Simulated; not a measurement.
# O10La3Re2Br, a composed functional: a self-consistent calculation at fixed positions

Program: an electronic-structure code (development build), plane waves with its own PAW datasets. The cell is a crystal's, with a point defect. It was generated, and needn't be a real material.

## Input

Lengths are in Å, energies in eV and positions fractional. Keys for the starting density, mixing and convergence are left out.

```yaml
crystal:
  lattice:
    - [4.099975, 4.092091, 0.008463]
    - [4.185833, -4.178332, -0.035264]
    - [3.227011, -0.069078, -6.835566]
  atoms:
    - { symbol: O, position: [0.677475, 0.689666, 0.522282] }
    - { symbol: O, position: [0.327577, 0.327282, 0.481935] }
    - { symbol: O, position: [0.904102, 0.899045, 0.716787] }
    - { symbol: O, position: [0.089824, 0.098735, 0.269907] }
    - { symbol: La, position: [0.22598, 0.748008, 0.510131] }
    - { symbol: La, position: [0.754228, 0.242385, 0.504532] }
    - { symbol: O, position: [0.389468, 0.882743, 0.793693] }
    - { symbol: O, position: [0.123186, 0.583365, 0.216023] }
    - { symbol: O, position: [0.624572, 0.126264, 0.202405] }
    - { symbol: O, position: [0.886509, 0.419645, 0.774846] }
    - { symbol: La, position: [0.003633, 0.00693, 0.988644] }
    - { symbol: Re, position: [0.640864, 0.673019, 0.801098] }
    - { symbol: Re, position: [0.36868, 0.376505, 0.171243] }
    - { symbol: O, position: [0.649143, 0.634167, 0.101148] }
    - { symbol: O, position: [0.373379, 0.364122, 0.908271] }
    - { symbol: Br, position: [0.603287, 0.178074, 0.911916] }
kpoints:
  mp_grid: { grid: [3, 3, 3], shift: [0.0, 0.0, 0.0] }
magnetization:
  spin_polarized: false
scf:
  occupations: { method: tetrahedron }
  lower_state_search: "off"
hamiltonian:
  pseudopotentials: { kind: paw }
  xc: { exchange: r2scan, correlation: pbe }
basis:
  ecutwfc: 500
```

## Result

- Free energy: -49030.8592 eV per cell, -3064.4287 eV per atom (its zero depends on the PAW datasets)
- Valence electrons: 130
- k-points at the start of the run: 14
- Spin: not polarised

Electrons near each atom are the smooth valence density's integral over a sphere (radii in Å: O 0.95, La 1.40, Re 1.40, Br 1.40). The spheres may overlap, only waves up to 11 Å⁻¹ are summed, and the values aren't ionic charges.

| Atom | Electrons |
|---|---|
| O 1 | 5.65 |
| O 2 | 5.61 |
| O 3 | 5.86 |
| O 4 | 5.70 |
| La 5 | 8.02 |
| La 6 | 8.08 |
| O 7 | 5.70 |
| O 8 | 5.68 |
| O 9 | 5.67 |
| O 10 | 5.74 |
| La 11 | 8.11 |
| Re 12 | 14.21 |
| Re 13 | 13.92 |
| O 14 | 5.63 |
| O 15 | 5.88 |
| Br 16 | 7.28 |

Long-wave Fourier components of the smooth valence density, as its integral over the cell times exp(-iG·r), in electrons:

| h k l | d, Å | Re | Im |
|---|---|---|---|
| 0 0 1 | 6.825 | 7.89 | 5.06 |
| 0 1 0 | 5.587 | -8.54 | -2.70 |
| 1 0 0 | 5.508 | -14.0 | 4.59 |
| 0 1 1 | 5.249 | -19.0 | -1.15 |
| 1 0 1 | 5.132 | -26.9 | -0.96 |
| 1 -1 0 | 4.134 | 21.5 | 0.62 |
| 1 1 1 | 4.107 | 18.5 | 0.18 |
| 0 1 -1 | 3.761 | 17.0 | -7.37 |
| 1 0 -1 | 3.756 | 10.9 | 2.32 |
| 1 1 0 | 3.740 | 4.93 | 5.79 |
| 1 -1 -1 | 3.553 | 9.83 | 0.80 |
| 1 -1 1 | 3.520 | 13.1 | -2.53 |
| 0 1 2 | 3.461 | 2.75 | 0.47 |
| 0 0 2 | 3.412 | -9.64 | -1.44 |

This state isn't known to be the ground state.
